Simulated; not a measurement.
# B8Ag2Au2, a composed functional: a self-consistent calculation at fixed positions

Program: an electronic-structure code (development build), plane waves with its own PAW datasets. The cell is a known structure type with other elements put in, at an estimated volume. It was generated, and needn't be a real material.

## Input

Lengths are in Å, energies in eV and positions fractional. Keys for the starting density, mixing and convergence are left out.

```yaml
crystal:
  lattice:
    - [0.0, 3.127223, 0.0]
    - [2.344067, -1.563611, 4.19863]
    - [7.739148, 1.563611, -4.19863]
  atoms:
    - { symbol: B, position: [0.3042, 0.1299, 0.1467] }
    - { symbol: B, position: [0.821, 0.3701, 0.3533] }
    - { symbol: B, position: [0.6958, 0.8701, 0.8533] }
    - { symbol: B, position: [0.179, 0.6299, 0.6467] }
    - { symbol: B, position: [0.2339, 0.3246, 0.9112] }
    - { symbol: B, position: [0.3205, 0.1754, 0.5888] }
    - { symbol: B, position: [0.7661, 0.6754, 0.0888] }
    - { symbol: B, position: [0.6795, 0.8246, 0.4112] }
    - { symbol: Ag, position: [0.7415, 0.25, 0.75] }
    - { symbol: Ag, position: [0.2585, 0.75, 0.25] }
    - { symbol: Au, position: [0.0, 0.0, 0.0] }
    - { symbol: Au, position: [0.5, 0.5, 0.5] }
kpoints:
  mp_grid: { grid: [6, 4, 2], shift: [0.0, 0.5, 0.5] }
magnetization:
  spin_polarized: false
scf:
  occupations: { method: fermi_dirac, width: 0.0291 }
  lower_state_search: "off"
hamiltonian:
  pseudopotentials: { kind: paw }
  xc:
    exchange: { pbe: { weight: 1.0, kappa: 0.731, mu: 0.1465 } }
    correlation: lda
basis:
  ecutwfc: 420
```

## Result

- Free energy: -42627.1417 eV per cell, -3552.2618 eV per atom (its zero depends on the PAW datasets)
- Energy extrapolated to zero smearing: -42627.1297 eV per cell
- Valence electrons: 100
- k-points at the start of the run: 24
- Spin: not polarised

Electrons near each atom are the smooth valence density's integral over a sphere (radii in Å: B 1.15, Ag 1.40, Au 1.40). The spheres may overlap, only waves up to 11 Å⁻¹ are summed, and the values aren't ionic charges.

| Atom | Electrons |
|---|---|
| B 1 | 3.31 |
| B 2 | 3.31 |
| B 3 | 3.31 |
| B 4 | 3.31 |
| B 5 | 3.48 |
| B 6 | 3.48 |
| B 7 | 3.48 |
| B 8 | 3.48 |
| Ag 9 | 18.89 |
| Ag 10 | 18.89 |
| Au 11 | 19.77 |
| Au 12 | 19.77 |

Long-wave Fourier components of the smooth valence density, as its integral over the cell times exp(-iG·r), in electrons:

| h k l | d, Å | Re | Im |
|---|---|---|---|
| 0 0 2 | 4.402 | 0.18 | 0.00 |
| 0 1 1 | 4.242 | 58.7 | 0.00 |
| 0 1 -1 | 4.199 | -0.20 | 0.00 |
| 1 0 1 | 2.934 | 0.69 | 0.00 |
| 1 -1 0 | 2.934 | 0.70 | 0.00 |
| 1 0 0 | 2.931 | -1.95 | 0.00 |
| 1 -1 1 | 2.931 | 1.94 | 0.00 |
| 1 0 2 | 2.657 | -2.71 | 0.00 |
| 1 -1 -1 | 2.657 | 2.73 | 0.00 |
| 1 0 -1 | 2.649 | 41.3 | 0.00 |
| 1 -1 2 | 2.649 | 41.3 | 0.00 |
| 0 1 3 | 2.519 | -1.81 | 0.00 |
| 0 1 -3 | 2.492 | 36.2 | 0.00 |
| 0 2 0 | 2.404 | -4.53 | 0.00 |

This state isn't known to be the ground state.
